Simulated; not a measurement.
# Cu2Yb2As4, PBE: a self-consistent calculation at fixed positions

Program: an electronic-structure code (development build), plane waves with its own PAW datasets. The cell matches entry 1536173 of the Crystallography Open Database, at 0.977 times its volume per atom.

## Input

Lengths are in Å, energies in eV and positions fractional. Keys for the starting density, mixing and convergence are left out.

```yaml
crystal:
  lattice:
    - [3.81183917, 0.0, 0.0]
    - [0.0, 3.81183917, 0.0]
    - [0.0, 0.0, 9.66651459]
  atoms:
    - { symbol: Cu, position: [0.75, 0.25, 0.5] }
    - { symbol: Cu, position: [0.25, 0.75, 0.5] }
    - { symbol: Yb, position: [0.25, 0.25, 0.23624] }
    - { symbol: Yb, position: [0.75, 0.75, 0.76376] }
    - { symbol: As, position: [0.75, 0.25, 0.0] }
    - { symbol: As, position: [0.25, 0.75, 0.0] }
    - { symbol: As, position: [0.75, 0.75, 0.33484] }
    - { symbol: As, position: [0.25, 0.25, 0.66516] }
kpoints:
  mp_grid: { grid: [5, 5, 2], shift: [0.5, 0.5, 0.5] }
magnetization:
  spin_polarized: false
scf:
  occupations: { method: fermi_dirac, width: 0.1277 }
hamiltonian:
  pseudopotentials: { kind: paw }
  xc: pbe
basis:
  ecutwfc: 420
```

## Result

- Free energy: -60270.1921 eV per cell, -7533.7740 eV per atom (its zero depends on the PAW datasets)
- Energy extrapolated to zero smearing: -60269.9839 eV per cell
- Valence electrons: 146
- k-points at the start of the run: 6
- Spin: not polarised

Electrons near each atom are the smooth valence density's integral over a sphere (radii in Å: Cu 1.40, Yb 1.40, As 1.40). The spheres may overlap, only waves up to 11 Å⁻¹ are summed, and the values aren't ionic charges.

| Atom | Electrons |
|---|---|
| Cu 1 | 18.80 |
| Cu 2 | 18.80 |
| Yb 3 | 22.19 |
| Yb 4 | 22.19 |
| As 5 | 14.15 |
| As 6 | 14.15 |
| As 7 | 14.33 |
| As 8 | 14.33 |

Long-wave Fourier components of the smooth valence density, as its integral over the cell times exp(-iG·r), in electrons:

| h k l | d, Å | Re | Im |
|---|---|---|---|
| 0 0 1 | 9.666 | -18.8 | 0.00 |
| 0 0 2 | 4.833 | 6.96 | 0.00 |
| 0 1 1 | 3.546 | -16.6 | 0.00 |
| 0 1 -1 | 3.546 | 16.6 | 0.00 |
| 1 0 1 | 3.546 | -16.6 | 0.00 |
| 1 0 -1 | 3.546 | 16.6 | 0.00 |
| 0 0 3 | 3.222 | 3.14 | 0.00 |
| 0 1 2 | 2.993 | -23.2 | 0.00 |
| 0 1 -2 | 2.993 | 23.2 | 0.00 |
| 1 0 2 | 2.993 | -23.2 | 0.00 |
| 1 0 -2 | 2.993 | 23.2 | 0.00 |
| 1 1 0 | 2.695 | -2.93 | 0.00 |
| 1 -1 0 | 2.695 | 2.93 | 0.00 |
| 1 1 1 | 2.596 | -2.29 | 0.00 |

This state isn't known to be the ground state.
